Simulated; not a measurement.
# S4BTe, a composed functional: a self-consistent calculation at fixed positions

Program: an electronic-structure code (development build), plane waves with its own PAW datasets. The cell is a known structure type with other elements put in, then strained and with its atoms displaced. It was generated, and needn't be a real material.

## Input

Lengths are in Å, energies in eV and positions fractional. Keys for the starting density, mixing and convergence are left out.

```yaml
crystal:
  lattice:
    - [0.002784, 5.559592, -0.035468]
    - [5.799459, 0.00297, -0.003125]
    - [2.903644, 2.811817, -4.806616]
  atoms:
    - { symbol: S, position: [0.36117, 0.319377, 0.804858] }
    - { symbol: S, position: [0.821134, 0.858395, 0.82467] }
    - { symbol: S, position: [0.585528, 0.082586, 0.233571] }
    - { symbol: S, position: [0.188255, 0.690071, 0.243338] }
    - { symbol: B, position: [0.558168, 0.000597, 0.937603] }
    - { symbol: Te, position: [0.990435, 0.000705, 0.976005] }
kpoints:
  mp_grid: { grid: [4, 4, 4], shift: [0.0, 0.5, 0.5] }
magnetization:
  spin_polarized: false
scf:
  occupations: { method: gaussian, width: 0.019 }
  lower_state_search: "off"
hamiltonian:
  pseudopotentials: { kind: paw }
  xc: { exchange: { rpw86: 0.13, slater: 0.87 }, correlation: lda }
basis:
  ecutwfc: 420
```

## Result

- Free energy: -10518.8238 eV per cell, -1753.1373 eV per atom (its zero depends on the PAW datasets)
- Energy extrapolated to zero smearing: -10518.8235 eV per cell
- Valence electrons: 43
- k-points at the start of the run: 32
- Spin: not polarised

Electrons near each atom are the smooth valence density's integral over a sphere (radii in Å: S 1.32, B 1.15, Te 1.40). The spheres may overlap, only waves up to 11 Å⁻¹ are summed, and the values aren't ionic charges.

| Atom | Electrons |
|---|---|
| S 1 | 5.36 |
| S 2 | 6.00 |
| S 3 | 5.29 |
| S 4 | 5.25 |
| B 5 | 3.06 |
| Te 6 | 14.79 |

Long-wave Fourier components of the smooth valence density, as its integral over the cell times exp(-iG·r), in electrons:

| h k l | d, Å | Re | Im |
|---|---|---|---|
| 0 1 1 | 4.963 | 18.1 | 1.26 |
| 0 1 0 | 4.958 | 17.8 | 1.28 |
| 1 0 1 | 4.834 | 7.46 | 4.27 |
| 0 0 1 | 4.787 | 18.3 | 1.73 |
| 1 0 0 | 4.781 | 7.39 | 0.21 |
| 1 1 1 | 4.015 | 7.53 | 1.58 |
| 1 -1 0 | 4.011 | 9.36 | 1.37 |
| 1 1 2 | 3.091 | 5.79 | -6.31 |
| 1 -1 1 | 3.087 | 9.72 | 12.4 |
| 1 -1 -1 | 3.062 | 9.93 | -10.0 |
| 1 1 0 | 3.061 | 6.61 | 10.1 |
| 0 2 1 | 2.900 | 1.97 | 1.83 |
| 0 1 2 | 2.797 | 7.71 | 3.22 |
| 0 1 -1 | 2.795 | 8.91 | -1.06 |

This state isn't known to be the ground state.
